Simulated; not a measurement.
# Ni4Si3Ca2, a composed functional: a self-consistent calculation at fixed positions

Program: an electronic-structure code (development build), plane waves with its own PAW datasets. The cell is a crystal's, with a point defect. It was generated, and needn't be a real material.

## Input

Lengths are in Å, energies in eV and positions fractional. Keys for the starting density, mixing and convergence are left out.

```yaml
crystal:
  lattice:
    - [-1.977116, 6.316659, 4.874412]
    - [4.052547, -0.032398, 0.080594]
    - [1.912319, 2.067125, -4.8536]
  atoms:
    - { symbol: Ni, position: [0.139644, 0.755385, 0.640944] }
    - { symbol: Ni, position: [0.618766, 0.749236, 0.103462] }
    - { symbol: Ni, position: [0.387488, 0.274056, 0.863251] }
    - { symbol: Ni, position: [0.87531, 0.262832, 0.38468] }
    - { symbol: Si, position: [0.682352, 0.373366, 0.937903] }
    - { symbol: Si, position: [0.310288, 0.604165, 0.03162] }
    - { symbol: Si, position: [0.814268, 0.65965, 0.556036] }
    - { symbol: Ca, position: [0.999769, 0.993863, 0.976029] }
    - { symbol: Ca, position: [0.505384, 0.989788, 0.515868] }
kpoints:
  mp_grid: { grid: [3, 5, 4], shift: [0.5, 0.0, 0.0] }
magnetization:
  spin_polarized: false
scf:
  occupations: { method: fermi_dirac, width: 0.1405 }
  lower_state_search: "off"
hamiltonian:
  pseudopotentials: { kind: paw }
  xc: { exchange: r2scan, correlation: pbe }
basis:
  ecutwfc: 500
```

## Result

- Free energy: -28941.5655 eV per cell, -3215.7295 eV per atom (its zero depends on the PAW datasets)
- Energy extrapolated to zero smearing: -28941.3529 eV per cell
- Valence electrons: 104
- k-points at the start of the run: 31
- Spin: not polarised

Electrons near each atom are the smooth valence density's integral over a sphere (radii in Å: Ni 1.38, Si 1.40, Ca 1.40). The spheres may overlap, only waves up to 11 Å⁻¹ are summed, and the values aren't ionic charges.

| Atom | Electrons |
|---|---|
| Ni 1 | 17.48 |
| Ni 2 | 17.78 |
| Ni 3 | 17.74 |
| Ni 4 | 17.61 |
| Si 5 | 3.62 |
| Si 6 | 3.63 |
| Si 7 | 3.50 |
| Ca 8 | 8.41 |
| Ca 9 | 8.42 |

Long-wave Fourier components of the smooth valence density, as its integral over the cell times exp(-iG·r), in electrons:

| h k l | d, Å | Re | Im |
|---|---|---|---|
| 1 0 0 | 7.722 | -3.82 | 2.74 |
| 0 0 1 | 5.137 | 3.60 | 7.73 |
| 1 0 -1 | 4.896 | -49.6 | -0.28 |
| 2 0 0 | 3.861 | 10.3 | 0.88 |
| 1 0 1 | 3.846 | 8.85 | -1.96 |
| 0 1 0 | 3.796 | 6.44 | 2.18 |
| 1 -1 -1 | 3.691 | 12.4 | 0.06 |
| 1 -1 0 | 3.629 | -1.06 | 0.10 |
| 2 0 -1 | 3.556 | 1.53 | -4.72 |
| 0 1 1 | 3.539 | -3.58 | 3.10 |
| 1 1 0 | 3.221 | 4.31 | -0.38 |
| 2 -1 -1 | 3.154 | 3.14 | 0.56 |
| 2 -1 0 | 2.936 | -39.8 | -0.68 |
| 1 1 1 | 2.890 | -39.2 | 5.52 |

This state isn't known to be the ground state.
